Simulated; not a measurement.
# Si2Ni2Ce, PBE +U: a self-consistent calculation at fixed positions

Program: an electronic-structure code (development build), plane waves with its own PAW datasets. The cell matches entry 1540265 of the Crystallography Open Database, at 1.003 times its volume per atom.

## Input

Lengths are in Å, energies in eV and positions fractional. Keys for the starting density, mixing and convergence are left out.

```yaml
crystal:
  lattice:
    - [-2.01938406, 2.01938406, 4.79447318]
    - [2.01938406, -2.01938406, 4.79447318]
    - [2.01938406, 2.01938406, -4.79447318]
  atoms:
    - { symbol: Si, position: [0.371, 0.371, 0.0] }
    - { symbol: Si, position: [0.629, 0.629, 0.0] }
    - { symbol: Ni, position: [0.75, 0.25, 0.5], spin: 2.0 }
    - { symbol: Ni, position: [0.25, 0.75, 0.5], spin: 2.0 }
    - { symbol: Ce, position: [0.0, 0.0, 0.0], spin: 1.0 }
kpoints:
  mp_grid: { grid: [5, 5, 6], shift: [0.0, 0.0, 0.5] }
magnetization:
  spin_polarized: true
scf:
  occupations: { method: fermi_dirac }
hamiltonian:
  pseudopotentials: { kind: paw }
  xc: pbe
  hubbard:
    projectors: atomic
    sites:
      - { species: Ce, l: f, u_eff: 3.33 }
      - { species: Ni, l: d, u_eff: 5.76 }
basis:
  ecutwfc: 420
```

## Result

- Free energy: -19525.7291 eV per cell, -3905.1458 eV per atom (its zero depends on the PAW datasets)
- Energy extrapolated to zero smearing: -19525.6805 eV per cell
- Valence electrons: 56
- k-points at the start of the run: 75 (the crystal's symmetry wasn't imposed)
- Spin: collinear
- Total spin moment of the cell: about 1.0 μB

Electrons near each atom are the smooth valence density's integral over a sphere (radii in Å: Si 1.40, Ni 1.38, Ce 1.40). The spheres may overlap, only waves up to 11 Å⁻¹ are summed, and the values aren't ionic charges. The spin moments are the program's own, from other spheres that don't overlap.

| Atom | Electrons | Spin moment, μB |
|---|---|---|
| Si 1 | 3.64 | 0.00 |
| Si 2 | 3.64 | 0.00 |
| Ni 3 | 17.99 | 0.00 |
| Ni 4 | 17.99 | 0.00 |
| Ce 5 | 9.38 | 0.94 |

Long-wave Fourier components of the smooth valence density, as its integral over the cell times exp(-iG·r), in electrons:

| h k l | d, Å | Re | Im |
|---|---|---|---|
| 1 1 -1 | 4.795 | -24.4 | 0.00 |
| 0 1 0 | 3.722 | 3.80 | 0.00 |
| 0 1 -1 | 3.722 | 3.81 | 0.00 |
| 1 0 0 | 3.722 | 3.80 | 0.00 |
| 1 0 -1 | 3.722 | 3.81 | 0.00 |
| 0 0 1 | 2.856 | -20.8 | 0.00 |
| 1 -1 0 | 2.856 | -20.8 | 0.00 |
| 1 2 -2 | 2.506 | 3.98 | 0.00 |
| 1 2 -1 | 2.506 | 3.96 | 0.00 |
| 2 1 -2 | 2.506 | 3.96 | 0.00 |
| 2 1 -1 | 2.506 | 3.98 | 0.00 |
| 0 2 -1 | 2.454 | 27.4 | 0.00 |
| 1 1 0 | 2.454 | 27.4 | 0.00 |
| 1 1 -2 | 2.454 | 27.4 | 0.00 |

This state isn't known to be the ground state. An open f shell has many self-consistent states, and a run often ends in a higher one.
